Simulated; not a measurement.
# NiO2H2, PBE +U with spin-orbit coupling: a self-consistent calculation at fixed positions

Program: an electronic-structure code (development build), plane waves with its own PAW datasets. The cell is strained, with displaced atoms. It was generated, and needn't be a real material.

## Input

Lengths are in Å, energies in eV and positions fractional. Keys for the starting density, mixing and convergence are left out.

```yaml
crystal:
  lattice:
    - [3.131927, -0.014125, 0.002355]
    - [-1.578196, 2.749304, 0.014565]
    - [0.003468, 0.026776, 4.596946]
  atoms:
    - { symbol: Ni, position: [0.004284, 0.020304, 0.003575], spin: 2, spin_axis: [0.99999, -0.00451, 0.00075] }
    - { symbol: O, position: [0.352891, 0.687877, 0.209755] }
    - { symbol: O, position: [0.664978, 0.337896, 0.790873] }
    - { symbol: H, position: [0.302297, 0.636712, 0.463591] }
    - { symbol: H, position: [0.656705, 0.324899, 0.543103] }
kpoints:
  mp_grid: { grid: [7, 7, 4], shift: [0.0, 0.0, 0.0] }
magnetization:
  noncollinear: true
  spin_orbit: true
scf:
  occupations: { method: cold, width: 0.0136 }
hamiltonian:
  pseudopotentials: { kind: paw_fr }
  xc: pbe
  hubbard:
    projectors: all-electron-ortho-atomic
    sites: [{ species: Ni, l: d, u_eff: 3.19 }]
basis:
  ecutwfc: 420
```

## Result

- Free energy: -7004.1949 eV per cell, -1400.8390 eV per atom (its zero depends on the PAW datasets)
- Energy extrapolated to zero smearing: -7004.1949 eV per cell
- Valence electrons: 32
- k-points at the start of the run: 196
- Spin: spinor wavefunctions
- Total spin moment of the cell: about (2.0, 0.0, 0.0) μB

Electrons near each atom are the smooth valence density's integral over a sphere (radii in Å: Ni 1.38, O 0.95, H 0.66). The spheres may overlap, only waves up to 11 Å⁻¹ are summed, and the values aren't ionic charges. The spin moments are the program's own, under a smooth weight round each atom that overlaps its neighbours', so an atom can show some of a neighbour's spin and they needn't add up to the total.

| Atom | Electrons | Spin moment (x, y, z), μB |
|---|---|---|
| Ni 1 | 17.75 | 1.65, -0.01, 0.00 |
| O 2 | 5.71 | 0.27, 0.00, 0.00 |
| O 3 | 5.73 | 0.26, 0.00, 0.00 |
| H 4 | 0.67 | 0.08, 0.00, 0.00 |
| H 5 | 0.72 | 0.08, 0.00, 0.00 |

Eigenvalues of the Hubbard occupation matrices (spin and orbital together):

- Ni 1 3d: 0.17 0.18 0.99 0.99 0.99 0.99 0.99 1.00 1.00 1.00

Long-wave Fourier components of the smooth valence density, as its integral over the cell times exp(-iG·r), in electrons:

| h k l | d, Å | Re | Im |
|---|---|---|---|
| 0 0 1 | 4.597 | 16.9 | -0.32 |
| 0 1 0 | 2.742 | 8.49 | -1.39 |
| 1 -1 0 | 2.730 | 8.28 | 1.18 |
| 1 0 0 | 2.709 | 7.81 | -0.13 |
| 0 1 1 | 2.367 | 17.8 | -2.18 |
| 1 -1 -1 | 2.352 | 4.83 | 1.27 |
| 0 1 -1 | 2.343 | 4.85 | -0.65 |
| 1 -1 1 | 2.343 | 17.5 | 1.03 |
| 1 0 1 | 2.341 | 5.05 | -0.18 |
| 1 0 -1 | 2.327 | 17.0 | -0.24 |
| 0 0 2 | 2.298 | 5.88 | -0.52 |
| 0 1 2 | 1.772 | 12.9 | -2.00 |
| 1 -1 -2 | 1.762 | 9.33 | 1.37 |
| 1 0 2 | 1.759 | 9.82 | -0.70 |

This state isn't known to be the ground state.
